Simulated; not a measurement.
# SnCd4, a composed functional: a self-consistent calculation at fixed positions

Program: an electronic-structure code (development build), plane waves with its own PAW datasets. The cell is a known structure type with other elements put in, at an estimated volume. It was generated, and needn't be a real material.

## Input

Lengths are in Å, energies in eV and positions fractional. Keys for the starting density, mixing and convergence are left out.

```yaml
crystal:
  lattice:
    - [5.262522, 0.0, 0.0]
    - [0.0, 5.262522, 0.0]
    - [0.0, 0.0, 5.262522]
  atoms:
    - { symbol: Sn, position: [0.0, 0.0, 0.0] }
    - { symbol: Cd, position: [0.25, 0.25, 0.25] }
    - { symbol: Cd, position: [0.75, 0.75, 0.25] }
    - { symbol: Cd, position: [0.25, 0.75, 0.75] }
    - { symbol: Cd, position: [0.75, 0.25, 0.75] }
kpoints:
  mp_grid: { grid: [2, 2, 2], shift: [0, 0, 0] }
magnetization:
  spin_polarized: false
scf:
  occupations: { method: fermi_dirac }
hamiltonian:
  pseudopotentials: { kind: paw }
  xc:
    exchange: pbe
    correlation: pbe
    exx: [{ coeff: 0.365, omega: 0.563 }, { coeff: 0.114 }]
basis:
  ecutwfc: 420
```

## Result

The hybrid ran on the mesh above. Its free energy and density were then corrected to a 4×4×4 mesh, by adding the change that a PBE run showed between the two meshes.

- Free energy: -39060.9212 eV per cell, -7812.1842 eV per atom (its zero depends on the PAW datasets)
- Valence electrons: 94
- k-points at the start of the run: 4
- Spin: not polarised

Electrons near each atom are the smooth valence density's integral over a sphere (radii in Å: Sn 1.40, Cd 1.40). The spheres may overlap, only waves up to 11 Å⁻¹ are summed, and the values aren't ionic charges.

| Atom | Electrons |
|---|---|
| Sn 1 | 13.23 |
| Cd 2 | 18.84 |
| Cd 3 | 18.84 |
| Cd 4 | 18.84 |
| Cd 5 | 18.84 |

Long-wave Fourier components of the smooth valence density, as its integral over the cell times exp(-iG·r), in electrons:

| h k l | d, Å | Re | Im |
|---|---|---|---|
| 0 0 1 | 5.263 | 11.5 | 0.00 |
| 0 1 0 | 5.263 | 11.5 | 0.00 |
| 1 0 0 | 5.263 | 11.5 | 0.00 |
| 0 1 1 | 3.721 | 9.68 | 0.00 |
| 0 1 -1 | 3.721 | 9.68 | 0.00 |
| 1 0 1 | 3.721 | 9.68 | 0.00 |
| 1 0 -1 | 3.721 | 9.68 | 0.00 |
| 1 1 0 | 3.721 | 9.68 | 0.00 |
| 1 -1 0 | 3.721 | 9.68 | 0.00 |
| 1 1 1 | 3.038 | 8.24 | 54.2 |
| 1 1 -1 | 3.038 | 8.24 | -54.2 |
| 1 -1 1 | 3.038 | 8.24 | -54.2 |
| 1 -1 -1 | 3.038 | 8.24 | 54.2 |
| 0 0 2 | 2.631 | -41.6 | 0.00 |

This state isn't known to be the ground state.
